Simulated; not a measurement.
# Ca2Ti2Si2O10, BLYP: a self-consistent calculation at fixed positions

Program: an electronic-structure code (development build), plane waves with its own PAW datasets. The cell matches entry 9005929 of the Crystallography Open Database, at 0.962 times its volume per atom.

## Input

Lengths are in Å, energies in eV and positions fractional. Keys for the starting density, mixing and convergence are left out.

```yaml
crystal:
  lattice:
    - [-6.98087824, 0.0, 0.0]
    - [-1.30637553, -4.32112474, 2.97614641]
    - [-1.30637553, 4.32112474, 2.97614641]
  symmetry: { detect: false, time_reversal: true }
  atoms:
    - { symbol: Ca, position: [0.75, 0.8308, 0.1692] }
    - { symbol: Ca, position: [0.25, 0.1692, 0.8308] }
    - { symbol: Ti, position: [0.5, 0.5, 0.5], spin: 1.0 }
    - { symbol: Ti, position: [0.0, 0.5, 0.5], spin: -1.0 }
    - { symbol: Si, position: [0.25, 0.8181, 0.1819] }
    - { symbol: Si, position: [0.75, 0.1819, 0.8181] }
    - { symbol: O, position: [0.25, 0.4301, 0.5699] }
    - { symbol: O, position: [0.75, 0.5699, 0.4301] }
    - { symbol: O, position: [0.0901, 0.115, 0.2504] }
    - { symbol: O, position: [0.4099, 0.7496, 0.885] }
    - { symbol: O, position: [0.9099, 0.885, 0.7496] }
    - { symbol: O, position: [0.5901, 0.2504, 0.115] }
    - { symbol: O, position: [0.6175, 0.1883, 0.6063] }
    - { symbol: O, position: [0.8825, 0.3937, 0.8117] }
    - { symbol: O, position: [0.3825, 0.8117, 0.3937] }
    - { symbol: O, position: [0.1175, 0.6063, 0.1883] }
kpoints:
  mp_grid: { grid: [3, 4, 4], shift: [0.0, 0.0, 0.0] }
magnetization:
  spin_polarized: true
scf:
  occupations: { method: fermi_dirac, width: 0.0366 }
  lower_state_search: standard
hamiltonian:
  pseudopotentials: { kind: paw }
  xc: blyp
total_charge: -1
basis:
  ecutwfc: 420
```

## Result

- Free energy: -15643.6931 eV per cell, -977.7308 eV per atom (its zero depends on the PAW datasets)
- Energy extrapolated to zero smearing: -15643.6816 eV per cell
- Valence electrons: 113
- k-points at the start of the run: 26
- Spin: collinear
- Total spin moment of the cell: about -1.0 μB

Electrons near each atom are the smooth valence density's integral over a sphere (radii in Å: Ca 1.40, Ti 1.40, Si 1.40, O 0.95). The spheres may overlap, only waves up to 11 Å⁻¹ are summed, and the values aren't ionic charges. The spin moments are the program's own, from other spheres that don't overlap.

| Atom | Electrons | Spin moment, μB |
|---|---|---|
| Ca 1 | 8.61 | 0.00 |
| Ca 2 | 8.61 | 0.00 |
| Ti 3 | 12.31 | -0.33 |
| Ti 4 | 12.31 | -0.33 |
| Si 5 | 7.50 | 0.00 |
| Si 6 | 7.50 | 0.00 |
| O 7 | 5.86 | 0.02 |
| O 8 | 5.86 | 0.02 |
| O 9 | 5.92 | 0.00 |
| O 10 | 5.92 | 0.00 |
| O 11 | 5.92 | 0.00 |
| O 12 | 5.92 | 0.00 |
| O 13 | 5.91 | 0.00 |
| O 14 | 5.91 | 0.00 |
| O 15 | 5.91 | 0.00 |
| O 16 | 5.91 | 0.00 |

Long-wave Fourier components of the smooth valence density, as its integral over the cell times exp(-iG·r), in electrons:

| h k l | d, Å | Re | Im |
|---|---|---|---|
| 0 0 1 | 4.902 | -16.0 | 0.00 |
| 0 1 0 | 4.902 | -16.0 | 0.00 |
| 1 0 1 | 4.716 | 3.01 | 0.00 |
| 1 1 0 | 4.716 | -3.01 | 0.00 |
| 0 1 -1 | 4.321 | 10.3 | 0.00 |
| 1 1 -1 | 3.580 | 0.49 | 0.00 |
| 1 -1 1 | 3.580 | -0.49 | 0.00 |
| 1 0 -1 | 3.386 | 1.47 | 0.00 |
| 1 -1 0 | 3.386 | -1.47 | 0.00 |
| 2 1 0 | 3.207 | -27.8 | 0.00 |
| 2 0 1 | 3.207 | -27.8 | 0.00 |
| 2 0 0 | 3.196 | 1.27 | 0.00 |
| 0 1 1 | 2.976 | 29.5 | 0.00 |
| 2 1 1 | 2.814 | -6.99 | 0.00 |

This state isn't known to be the ground state.
